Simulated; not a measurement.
# S2Nb, B3LYP5: a self-consistent calculation at fixed positions

Program: an electronic-structure code (development build), plane waves with its own PAW datasets. The cell is strained, with displaced atoms. It was generated, and needn't be a real material.

## Input

Lengths are in Å, energies in eV and positions fractional. Keys for the starting density, mixing and convergence are left out.

```yaml
crystal:
  lattice:
    - [3.318028, 0.077977, -0.011799]
    - [1.591173, -2.898407, -0.009738]
    - [0.052567, -0.019658, -15.043334]
  atoms:
    - { symbol: S, position: [0.197435, 0.604607, 0.610978] }
    - { symbol: S, position: [0.20643, 0.547778, 0.393726] }
    - { symbol: Nb, position: [0.021412, 0.18107, 0.522449], spin: 1.0 }
kpoints:
  mp_grid: { grid: [4, 4, 1], shift: [0, 0, 0] }
magnetization:
  spin_polarized: true
scf:
  occupations: { method: fermi_dirac }
hamiltonian:
  pseudopotentials: { kind: paw }
  xc: b3lyp5
basis:
  ecutwfc: 420
```

## Result

The hybrid ran on the mesh above. Its free energy and density were then corrected to a 6×6×2 mesh, by adding the change that a BLYP run showed between the two meshes.

- Free energy: -6370.6387 eV per cell, -2123.5462 eV per atom (its zero depends on the PAW datasets)
- Valence electrons: 25
- k-points at the start of the run: 10
- Spin: collinear
- Total spin moment of the cell: about -0.4 μB

Electrons near each atom are the smooth valence density's integral over a sphere (radii in Å: S 1.32, Nb 1.40). The spheres may overlap, only waves up to 11 Å⁻¹ are summed, and the values aren't ionic charges. The spin moments are the program's own, from other spheres that don't overlap.

| Atom | Electrons | Spin moment, μB |
|---|---|---|
| S 1 | 5.80 | -0.02 |
| S 2 | 5.18 | -0.07 |
| Nb 3 | 11.60 | -0.10 |

Long-wave Fourier components of the smooth valence density, as the integral over the cell of the density times exp(-iG·r), in electrons:

| h k l | d, Å | Re | Im |
|---|---|---|---|
| 0 0 1 | 15.043 | -21.4 | 1.86 |
| 0 0 2 | 7.521 | 13.1 | -3.22 |
| 0 0 3 | 5.014 | -4.97 | 3.89 |
| 0 0 4 | 3.761 | 0.55 | -4.07 |
| 0 0 5 | 3.009 | -0.01 | 4.00 |
| 1 0 0 | 2.946 | 8.09 | -5.81 |
| 0 1 0 | 2.935 | -1.67 | -3.64 |
| 1 0 1 | 2.894 | -7.32 | 5.64 |
| 1 0 -1 | 2.889 | -7.69 | 3.52 |
| 0 1 1 | 2.882 | 0.96 | 4.59 |
| 0 1 -1 | 2.879 | 0.38 | 3.46 |
| 1 1 0 | 2.831 | 2.65 | -1.37 |
| 1 1 1 | 2.786 | -1.56 | 3.01 |
| 1 1 -1 | 2.778 | -3.19 | 1.64 |

This state isn't known to be the ground state. The atoms' spin moments are those before the correction to the finer mesh.
